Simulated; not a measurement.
# C2Nd, PBE: a self-consistent calculation at fixed positions

Program: an electronic-structure code (development build), plane waves with its own PAW datasets. The cell matches entry 1528323 of the Crystallography Open Database, at 1.020 times its volume per atom.

## Input

Lengths are in Å, energies in eV and positions fractional. Keys for the starting density, mixing and convergence are left out.

```yaml
crystal:
  lattice:
    - [0.0, 3.845336, 0.0]
    - [3.845336, 0.0, 0.0]
    - [1.922668, 1.922668, -3.21619]
  atoms:
    - { symbol: C, position: [0.399, 0.399, 0.202] }
    - { symbol: C, position: [0.601, 0.601, 0.798] }
    - { symbol: Nd, position: [0.0, 0.0, 0.0] }
kpoints:
  mp_grid: { grid: [5, 5, 6], shift: [0.0, 0.0, 0.5] }
magnetization:
  spin_polarized: false
scf:
  occupations: { method: gaussian, width: 0.2017 }
  lower_state_search: "off"
hamiltonian:
  pseudopotentials: { kind: paw }
  xc: pbe
basis:
  ecutwfc: 420
```

## Result

- Free energy: -7831.7830 eV per cell, -2610.5943 eV per atom (its zero depends on the PAW datasets)
- Energy extrapolated to zero smearing: -7831.6035 eV per cell
- Valence electrons: 22
- k-points at the start of the run: 45
- Spin: not polarised

Electrons near each atom are the smooth valence density's integral over a sphere (radii in Å: C 1.06, Nd 1.40). The spheres may overlap, only waves up to 11 Å⁻¹ are summed, and the values aren't ionic charges.

| Atom | Electrons |
|---|---|
| C 1 | 4.18 |
| C 2 | 4.18 |
| Nd 3 | 11.48 |

Long-wave Fourier components of the smooth valence density, as its integral over the cell times exp(-iG·r), in electrons:

| h k l | d, Å | Re | Im |
|---|---|---|---|
| 0 1 0 | 3.300 | 3.14 | 0.00 |
| 0 1 1 | 3.300 | 3.14 | 0.00 |
| 1 0 0 | 3.300 | 3.14 | 0.00 |
| 1 0 1 | 3.300 | 3.14 | 0.00 |
| 0 0 1 | 3.216 | 8.34 | 0.00 |
| 1 1 1 | 2.719 | 10.0 | 0.00 |
| 1 -1 0 | 2.719 | 10.0 | 0.00 |
| 1 1 0 | 2.076 | 4.24 | 0.00 |
| 1 1 2 | 2.076 | 4.24 | 0.00 |
| 1 -1 1 | 2.076 | 4.24 | 0.00 |
| 1 -1 -1 | 2.076 | 4.24 | 0.00 |
| 0 2 1 | 1.923 | 5.06 | 0.00 |
| 2 0 1 | 1.923 | 5.06 | 0.00 |
| 0 1 2 | 1.873 | 3.21 | 0.00 |

This state isn't known to be the ground state.
